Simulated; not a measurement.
# N2Ba4H2, r2SCAN: a self-consistent calculation at fixed positions

Program: an electronic-structure code (development build), plane waves with its own PAW datasets. The cell is a slab in vacuum. It was generated, and needn't be a real material.

## Input

Lengths are in Å, energies in eV and positions fractional. Keys for the starting density, mixing and convergence are left out.

```yaml
crystal:
  lattice:
    - [4.213723, 0.0, 0.0]
    - [-2.246412, -3.44618, 0.0]
    - [0.0, 0.0, 23.254731]
  atoms:
    - { symbol: "N", position: [0.628026, 0.400244, 0.098133] }
    - { symbol: "N", position: [0.903739, 0.007602, 0.395679] }
    - { symbol: Ba, position: [0.971603, 0.028637, 0.175144] }
    - { symbol: Ba, position: [0.233396, 0.645458, 0.454376] }
    - { symbol: Ba, position: [0.293213, 0.725431, 0.040842] }
    - { symbol: Ba, position: [0.583378, 0.30744, 0.330476] }
    - { symbol: H, position: [0.252647, 0.698445, 0.236943] }
    - { symbol: H, position: [0.542649, 0.344908, 0.535214] }
kpoints:
  mp_grid: { grid: [5, 5, 1], shift: [0.5, 0.0, 0.0] }
magnetization:
  spin_polarized: false
scf:
  occupations: { method: methfessel_paxton, width: 0.2033 }
  lower_state_search: "off"
hamiltonian:
  pseudopotentials: { kind: paw }
  xc: r2scan
basis:
  ecutwfc: 500
```

## Result

- Free energy: -24662.4895 eV per cell, -3082.8112 eV per atom (its zero depends on the PAW datasets)
- Energy extrapolated to zero smearing: -24662.4865 eV per cell
- Valence electrons: 52
- k-points at the start of the run: 13
- Spin: not polarised

Electrons near each atom are the smooth valence density's integral over a sphere (radii in Å: N 1.02, Ba 1.40, H 0.66). The spheres may overlap, only waves up to 11 Å⁻¹ are summed, and the values aren't ionic charges.

| Atom | Electrons |
|---|---|
| N 1 | 4.63 |
| N 2 | 4.67 |
| Ba 3 | 7.38 |
| Ba 4 | 7.41 |
| Ba 5 | 7.42 |
| Ba 6 | 7.41 |
| H 7 | 0.63 |
| H 8 | 0.56 |

Long-wave Fourier components of the smooth valence density, as its integral over the cell times exp(-iG·r), in electrons:

| h k l | d, Å | Re | Im |
|---|---|---|---|
| 0 0 1 | 23.255 | -1.10 | -29.2 |
| 0 0 2 | 11.627 | 8.27 | 0.19 |
| 0 0 3 | 7.752 | 0.11 | -18.0 |
| 0 0 4 | 5.814 | -5.28 | -0.50 |
| 0 0 5 | 4.651 | 1.59 | -2.30 |
| 0 0 6 | 3.876 | 1.89 | -3.30 |
| 1 -1 0 | 3.659 | -1.32 | -0.73 |
| 1 -1 1 | 3.615 | -2.17 | -4.44 |
| 1 -1 -1 | 3.615 | 1.19 | 0.38 |
| 1 0 0 | 3.530 | -0.57 | -1.16 |
| 1 -1 2 | 3.491 | -8.50 | 1.71 |
| 1 -1 -2 | 3.491 | -4.63 | 4.49 |
| 1 0 1 | 3.490 | 0.53 | -1.29 |
| 1 0 -1 | 3.490 | -4.31 | 0.58 |

This state isn't known to be the ground state.
